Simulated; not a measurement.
# Ni5Ca, r2SCAN: a self-consistent calculation at fixed positions

Program: an electronic-structure code (development build), plane waves with its own PAW datasets. The cell is a known structure type with other elements put in, then strained and with its atoms displaced. It was generated, and needn't be a real material.

## Input

Lengths are in Å, energies in eV and positions fractional. Keys for the starting density, mixing and convergence are left out.

```yaml
crystal:
  lattice:
    - [4.740857, -0.029268, 0.101461]
    - [-2.395775, 4.271806, 0.023897]
    - [0.078261, 0.066468, 3.869988]
  atoms:
    - { symbol: Ni, position: [0.344622, 0.663639, 0.004871] }
    - { symbol: Ni, position: [0.669399, 0.340914, 0.989303] }
    - { symbol: Ca, position: [0.996504, 0.997557, 0.990449] }
    - { symbol: Ni, position: [0.49843, 0.004679, 0.495581] }
    - { symbol: Ni, position: [0.501948, 0.507997, 0.504519] }
    - { symbol: Ni, position: [0.000547, 0.494065, 0.509432] }
kpoints:
  mp_grid: { grid: [5, 4, 5], shift: [0.0, 0.0, 0.5] }
magnetization:
  spin_polarized: false
scf:
  occupations: { method: fermi_dirac }
  lower_state_search: "off"
hamiltonian:
  pseudopotentials: { kind: paw }
  xc: r2scan
basis:
  ecutwfc: 500
```

## Result

- Free energy: -31048.3405 eV per cell, -5174.7234 eV per atom (its zero depends on the PAW datasets)
- Energy extrapolated to zero smearing: -31048.2124 eV per cell
- Valence electrons: 100
- k-points at the start of the run: 51
- Spin: not polarised

Electrons near each atom are the smooth valence density's integral over a sphere (radii in Å: Ni 1.38, Ca 1.40). The spheres may overlap, only waves up to 11 Å⁻¹ are summed, and the values aren't ionic charges.

| Atom | Electrons |
|---|---|
| Ni 1 | 17.96 |
| Ni 2 | 17.97 |
| Ca 3 | 8.65 |
| Ni 4 | 17.92 |
| Ni 5 | 18.02 |
| Ni 6 | 18.01 |

Long-wave Fourier components of the smooth valence density, as its integral over the cell times exp(-iG·r), in electrons:

| h k l | d, Å | Re | Im |
|---|---|---|---|
| 0 1 0 | 4.255 | -24.7 | 0.09 |
| 1 -1 0 | 4.163 | -22.1 | 1.07 |
| 1 0 0 | 4.116 | -24.4 | 0.85 |
| 0 0 1 | 3.866 | -8.25 | 1.87 |
| 0 1 1 | 2.913 | 5.79 | -0.97 |
| 1 0 1 | 2.896 | 3.72 | 1.64 |
| 1 -1 1 | 2.861 | 7.89 | -0.09 |
| 0 1 -1 | 2.812 | 3.42 | 2.00 |
| 1 -1 -1 | 2.805 | 5.58 | -0.14 |
| 1 0 -1 | 2.746 | 5.73 | -0.17 |
| 1 -2 0 | 2.448 | 16.6 | -3.27 |
| 1 1 0 | 2.420 | 16.5 | -2.16 |
| 2 -1 0 | 2.369 | 16.1 | -0.83 |
| 0 2 0 | 2.127 | 27.0 | -0.54 |

This state isn't known to be the ground state.
